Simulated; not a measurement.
# Ni2S2Tl, PBE: a self-consistent calculation at fixed positions

Program: an electronic-structure code (development build), plane waves with its own PAW datasets. The cell is strained, with displaced atoms. It was generated, and needn't be a real material.

## Input

Lengths are in Å, energies in eV and positions fractional. Keys for the starting density, mixing and convergence are left out.

```yaml
crystal:
  lattice:
    - [0.0064, 3.904631, 0.01259]
    - [3.835008, 0.0064, 0.03255]
    - [1.865896, 1.934317, -6.575152]
  atoms:
    - { symbol: Ni, position: [0.774407, 0.226657, 0.490003] }
    - { symbol: Ni, position: [0.244681, 0.717354, 0.498982] }
    - { symbol: S, position: [0.334823, 0.384599, 0.275726] }
    - { symbol: S, position: [0.629914, 0.608981, 0.730429] }
    - { symbol: Tl, position: [0.993196, 0.019597, 0.983056] }
kpoints:
  mp_grid: { grid: [5, 5, 3], shift: [0.0, 0.0, 0.0] }
magnetization:
  spin_polarized: false
scf:
  occupations: { method: fermi_dirac }
  lower_state_search: "off"
hamiltonian:
  pseudopotentials: { kind: paw }
  xc: pbe
basis:
  ecutwfc: 420
```

## Result

- Free energy: -24928.5218 eV per cell, -4985.7044 eV per atom (its zero depends on the PAW datasets)
- Energy extrapolated to zero smearing: -24928.3993 eV per cell
- Valence electrons: 61
- k-points at the start of the run: 38
- Spin: not polarised

Electrons near each atom are the smooth valence density's integral over a sphere (radii in Å: Ni 1.38, S 1.32, Tl 1.40). The spheres may overlap, only waves up to 11 Å⁻¹ are summed, and the values aren't ionic charges.

| Atom | Electrons |
|---|---|
| Ni 1 | 17.48 |
| Ni 2 | 17.52 |
| S 3 | 5.30 |
| S 4 | 5.25 |
| Tl 5 | 11.15 |

Long-wave Fourier components of the smooth valence density, as its integral over the cell times exp(-iG·r), in electrons:

| h k l | d, Å | Re | Im |
|---|---|---|---|
| 0 0 1 | 6.597 | -24.0 | 0.04 |
| 1 0 0 | 3.751 | 6.99 | -0.26 |
| 1 0 1 | 3.737 | 1.41 | 0.83 |
| 0 1 0 | 3.699 | 2.12 | -1.27 |
| 0 1 1 | 3.666 | 4.67 | -0.14 |
| 0 0 2 | 3.299 | 29.9 | 3.80 |
| 1 0 -1 | 2.929 | 7.74 | 0.45 |
| 0 1 -1 | 2.915 | 11.7 | -1.15 |
| 1 0 2 | 2.911 | 11.4 | 1.97 |
| 0 1 2 | 2.866 | 11.5 | 0.68 |
| 1 1 1 | 2.740 | -15.0 | -3.22 |
| 1 -1 0 | 2.732 | -14.8 | 7.47 |
| 1 1 0 | 2.546 | 30.0 | 2.37 |
| 1 -1 1 | 2.530 | 30.0 | -3.44 |

This state isn't known to be the ground state.
